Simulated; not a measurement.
# Bi2Co6, PBE: a self-consistent calculation at fixed positions

Program: an electronic-structure code (development build), plane waves with its own PAW datasets. The cell is a known structure type with other elements put in, then strained and with its atoms displaced. It was generated, and needn't be a real material.

## Input

Lengths are in Å, energies in eV and positions fractional. Keys for the starting density, mixing and convergence are left out.

```yaml
crystal:
  lattice:
    - [4.639548, 0.032749, -0.001367]
    - [-2.291413, 4.1033, -0.039984]
    - [-0.002423, -0.083222, 8.187293]
  atoms:
    - { symbol: Bi, position: [0.350783, 0.684131, 0.24825] }
    - { symbol: Bi, position: [0.679775, 0.331253, 0.753041] }
    - { symbol: Co, position: [0.015942, 0.994193, 0.250295] }
    - { symbol: Co, position: [0.010636, 0.99103, 0.741725] }
    - { symbol: Co, position: [0.328126, 0.659832, 0.586867] }
    - { symbol: Co, position: [0.646892, 0.326001, 0.078809] }
    - { symbol: Co, position: [0.311564, 0.66292, 0.914797] }
    - { symbol: Co, position: [0.707661, 0.361222, 0.429303] }
kpoints:
  mp_grid: { grid: [5, 5, 3], shift: [0.5, 0.0, 0.5] }
magnetization:
  spin_polarized: false
scf:
  occupations: { method: fermi_dirac }
  lower_state_search: "off"
hamiltonian:
  pseudopotentials: { kind: paw }
  xc: pbe
basis:
  ecutwfc: 420
```

## Result

- Free energy: -55540.5818 eV per cell, -6942.5727 eV per atom (its zero depends on the PAW datasets)
- Energy extrapolated to zero smearing: -55540.1477 eV per cell
- Valence electrons: 132
- k-points at the start of the run: 38
- Spin: not polarised

Electrons near each atom are the smooth valence density's integral over a sphere (radii in Å: Bi 1.40, Co 1.39). The spheres may overlap, only waves up to 11 Å⁻¹ are summed, and the values aren't ionic charges.

| Atom | Electrons |
|---|---|
| Bi 1 | 12.91 |
| Bi 2 | 12.96 |
| Co 3 | 16.23 |
| Co 4 | 16.21 |
| Co 5 | 16.18 |
| Co 6 | 16.17 |
| Co 7 | 16.18 |
| Co 8 | 16.14 |

Long-wave Fourier components of the smooth valence density, as its integral over the cell times exp(-iG·r), in electrons:

| h k l | d, Å | Re | Im |
|---|---|---|---|
| 0 0 1 | 8.186 | -0.75 | 2.00 |
| 0 1 0 | 4.119 | -11.5 | 2.42 |
| 0 0 2 | 4.093 | -18.7 | -2.27 |
| 1 0 0 | 4.066 | -6.39 | -2.05 |
| 1 -1 0 | 4.018 | -12.4 | -3.89 |
| 0 1 -1 | 3.709 | 7.29 | 0.38 |
| 1 0 -1 | 3.657 | -10.9 | -3.86 |
| 0 1 1 | 3.650 | -3.93 | -2.69 |
| 1 0 1 | 3.627 | 3.23 | -1.72 |
| 1 -1 1 | 3.621 | -7.19 | -3.65 |
| 1 -1 -1 | 3.594 | 6.65 | 0.84 |
| 0 1 -2 | 2.933 | -30.9 | -1.15 |
| 1 0 -2 | 2.900 | -26.7 | 0.20 |
| 1 -1 2 | 2.881 | -30.2 | -3.36 |

This state isn't known to be the ground state.
